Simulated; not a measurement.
# NPr, BLYP +U: a self-consistent calculation at fixed positions

Program: an electronic-structure code (development build), plane waves with its own PAW datasets. The cell is strained, with displaced atoms. It was generated, and needn't be a real material.

## Input

Lengths are in Å, energies in eV and positions fractional. Keys for the starting density, mixing and convergence are left out.

```yaml
crystal:
  lattice:
    - [0.039102, 2.716231, 2.672635]
    - [2.675782, 0.031462, 2.680275]
    - [2.659487, 2.707576, 0.047757]
  atoms:
    - { symbol: "N", position: [0.106923, 0.039654, 0.892258] }
    - { symbol: Pr, position: [0.5357, 0.490289, 0.495173] }
kpoints:
  mp_grid: { grid: [6, 6, 6], shift: [0.0, 0.0, 0.0] }
magnetization:
  spin_polarized: false
scf:
  occupations: { method: fermi_dirac, width: 0.0166 }
hamiltonian:
  pseudopotentials: { kind: paw }
  xc: blyp
  hubbard:
    projectors: all-electron-ortho-atomic
    sites: [{ species: Pr, l: f, u: 7.71, j: 0.42 }]
basis:
  ecutwfc: 420
```

## Result

- Free energy: -7339.9565 eV per cell, -3669.9782 eV per atom (its zero depends on the PAW datasets)
- Energy extrapolated to zero smearing: -7339.9565 eV per cell
- Valence electrons: 18
- k-points at the start of the run: 112
- Spin: not polarised

Electrons near each atom are the smooth valence density's integral over a sphere (radii in Å: N 1.02, Pr 1.40). The spheres may overlap, only waves up to 11 Å⁻¹ are summed, and the values aren't ionic charges.

| Atom | Electrons |
|---|---|
| N 1 | 4.76 |
| Pr 2 | 10.41 |

Eigenvalues of the Hubbard occupation matrices (for one spin):

- Pr 2 4f: 0.00 0.00 0.01 0.01 0.01 0.02 0.99

Long-wave Fourier components of the smooth valence density, as its integral over the cell times exp(-iG·r), in electrons:

| h k l | d, Å | Re | Im |
|---|---|---|---|
| 1 1 1 | 3.123 | -2.31 | -0.10 |
| 0 1 0 | 3.075 | -2.29 | -1.26 |
| 1 0 0 | 3.062 | -2.81 | -0.97 |
| 0 0 1 | 3.049 | -2.95 | 2.10 |
| 1 0 1 | 2.696 | 7.92 | -0.89 |
| 1 1 0 | 2.652 | 6.43 | -3.29 |
| 0 1 1 | 2.648 | 7.47 | 1.75 |
| 2 1 1 | 1.905 | 3.03 | -2.17 |
| 1 1 2 | 1.897 | 3.68 | 0.55 |
| 1 2 1 | 1.893 | 3.59 | -0.99 |
| 1 -1 0 | 1.881 | 3.52 | -1.29 |
| 0 1 -1 | 1.877 | 3.01 | -1.35 |
| 1 0 -1 | 1.855 | 2.18 | -2.14 |
| 2 1 2 | 1.634 | 0.26 | 0.04 |

This state isn't known to be the ground state.
